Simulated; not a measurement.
# LuCo3B2, r2SCAN: a self-consistent calculation at fixed positions

Program: an electronic-structure code (development build), plane waves with its own PAW datasets. The cell is a known structure type with other elements put in, at an estimated volume. It was generated, and needn't be a real material.

## Input

Lengths are in Å, energies in eV and positions fractional. Keys for the starting density, mixing and convergence are left out.

```yaml
crystal:
  lattice:
    - [2.544608, 4.407388, 0.0]
    - [-2.544608, 4.407388, 0.0]
    - [0.0, 0.0, 3.184553]
  atoms:
    - { symbol: Lu, position: [0.0, 0.0, 0.0] }
    - { symbol: Co, position: [0.5, 0.5, 0.5] }
    - { symbol: Co, position: [0.5, 0.0, 0.5] }
    - { symbol: Co, position: [0.0, 0.5, 0.5] }
    - { symbol: B, position: [0.3333, 0.3334, 0.0] }
    - { symbol: B, position: [0.6666, 0.6667, 0.0] }
kpoints:
  mp_grid: { grid: [4, 4, 6], shift: [0.0, 0.0, 0.5] }
magnetization:
  spin_polarized: false
scf:
  occupations: { method: methfessel_paxton, width: 0.0435 }
  lower_state_search: "off"
hamiltonian:
  pseudopotentials: { kind: paw }
  xc: r2scan
basis:
  ecutwfc: 500
```

## Result

- Free energy: -30453.2774 eV per cell, -5075.5462 eV per atom (its zero depends on the PAW datasets)
- Energy extrapolated to zero smearing: -30453.2772 eV per cell
- Valence electrons: 82
- k-points at the start of the run: 21
- Spin: not polarised

Electrons near each atom are the smooth valence density's integral over a sphere (radii in Å: Lu 1.40, Co 1.39, B 1.15). The spheres may overlap, only waves up to 11 Å⁻¹ are summed, and the values aren't ionic charges.

| Atom | Electrons |
|---|---|
| Lu 1 | 22.90 |
| Co 2 | 17.09 |
| Co 3 | 17.10 |
| Co 4 | 17.10 |
| B 5 | 2.75 |
| B 6 | 2.75 |

Long-wave Fourier components of the smooth valence density, as its integral over the cell times exp(-iG·r), in electrons:

| h k l | d, Å | Re | Im |
|---|---|---|---|
| 0 1 0 | 4.407 | 3.78 | 0.00 |
| 1 0 0 | 4.407 | 3.78 | 0.00 |
| 1 1 0 | 4.407 | 3.78 | 0.00 |
| 0 0 1 | 3.185 | -18.3 | 0.00 |
| 0 1 1 | 2.581 | 26.2 | 0.00 |
| 0 1 -1 | 2.581 | 26.2 | 0.00 |
| 1 0 1 | 2.581 | 26.2 | 0.00 |
| 1 0 -1 | 2.581 | 26.2 | 0.00 |
| 1 1 1 | 2.581 | 26.2 | 0.00 |
| 1 1 -1 | 2.581 | 26.2 | 0.00 |
| 1 -1 0 | 2.545 | 5.81 | 0.00 |
| 1 2 0 | 2.545 | 5.81 | 0.00 |
| 2 1 0 | 2.545 | 5.81 | 0.00 |
| 0 2 0 | 2.204 | 44.0 | 0.00 |

This state isn't known to be the ground state.
